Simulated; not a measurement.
# InCs2Cl6Na, a composed functional: a self-consistent calculation at fixed positions

Program: an electronic-structure code (development build), plane waves with its own PAW datasets. The cell is a slab in vacuum. It was generated, and needn't be a real material.

## Input

Lengths are in Å, energies in eV and positions fractional. Keys for the starting density, mixing and convergence are left out.

```yaml
crystal:
  lattice:
    - [7.025594, 0.0, 0.0]
    - [3.712766, -6.282028, 0.0]
    - [0.0, 0.0, 13.460411]
  atoms:
    - { symbol: In, position: [0.826724, 0.737693, 0.36557] }
    - { symbol: Cs, position: [0.502563, 0.438567, 0.284406] }
    - { symbol: Cs, position: [0.784041, 0.76655, 0.081097] }
    - { symbol: Cl, position: [0.531969, 0.944303, 0.285322] }
    - { symbol: Cl, position: [0.990666, 0.471667, 0.276878] }
    - { symbol: Cl, position: [0.771472, 0.299498, 0.049363] }
    - { symbol: Cl, position: [0.30196, 0.764603, 0.051133] }
    - { symbol: Cl, position: [0.282508, 0.29959, 0.04657] }
    - { symbol: Cl, position: [0.963257, 0.945198, 0.297004] }
    - { symbol: Na, position: [0.145216, 0.129698, 0.166096] }
kpoints:
  mp_grid: { grid: [3, 3, 1], shift: [0.0, 0.0, 0.0] }
magnetization:
  spin_polarized: false
scf:
  occupations: { method: fermi_dirac }
  lower_state_search: "off"
hamiltonian:
  pseudopotentials: { kind: paw }
  xc: { exchange: { pbe: 0.82, rpbe: 0.18 }, correlation: pbesol }
basis:
  ecutwfc: 420
```

## Result

- Free energy: -24971.4514 eV per cell, -2497.1451 eV per atom (its zero depends on the PAW datasets)
- Energy extrapolated to zero smearing: -24971.3146 eV per cell
- Valence electrons: 82
- k-points at the start of the run: 5
- Spin: not polarised

Electrons near each atom are the smooth valence density's integral over a sphere (radii in Å: In 1.40, Cs 1.40, Cl 1.28, Na 1.40). The spheres may overlap, only waves up to 11 Å⁻¹ are summed, and the values aren't ionic charges.

| Atom | Electrons |
|---|---|
| In 1 | 12.09 |
| Cs 2 | 6.68 |
| Cs 3 | 6.71 |
| Cl 4 | 6.42 |
| Cl 5 | 6.48 |
| Cl 6 | 6.08 |
| Cl 7 | 6.09 |
| Cl 8 | 6.11 |
| Cl 9 | 6.28 |
| Na 10 | 8.36 |

Long-wave Fourier components of the smooth valence density, as its integral over the cell times exp(-iG·r), in electrons:

| h k l | d, Å | Re | Im |
|---|---|---|---|
| 0 0 1 | 13.460 | 16.8 | -55.0 |
| 0 0 2 | 6.730 | -9.20 | -1.66 |
| 0 1 0 | 6.282 | 1.56 | 6.75 |
| 1 1 0 | 6.214 | -12.4 | -0.32 |
| 1 0 0 | 6.048 | 8.47 | 7.00 |
| 0 1 1 | 5.693 | 5.42 | -12.9 |
| 0 1 -1 | 5.693 | -4.90 | -7.25 |
| 1 1 1 | 5.642 | 5.29 | 2.32 |
| 1 1 -1 | 5.642 | 5.81 | -18.2 |
| 1 0 1 | 5.517 | 3.86 | -17.4 |
| 1 0 -1 | 5.517 | -7.75 | -2.79 |
| 0 1 2 | 4.592 | -16.7 | -3.22 |
| 0 1 -2 | 4.592 | 9.49 | 2.90 |
| 1 1 2 | 4.566 | -7.61 | -5.69 |

This state isn't known to be the ground state.
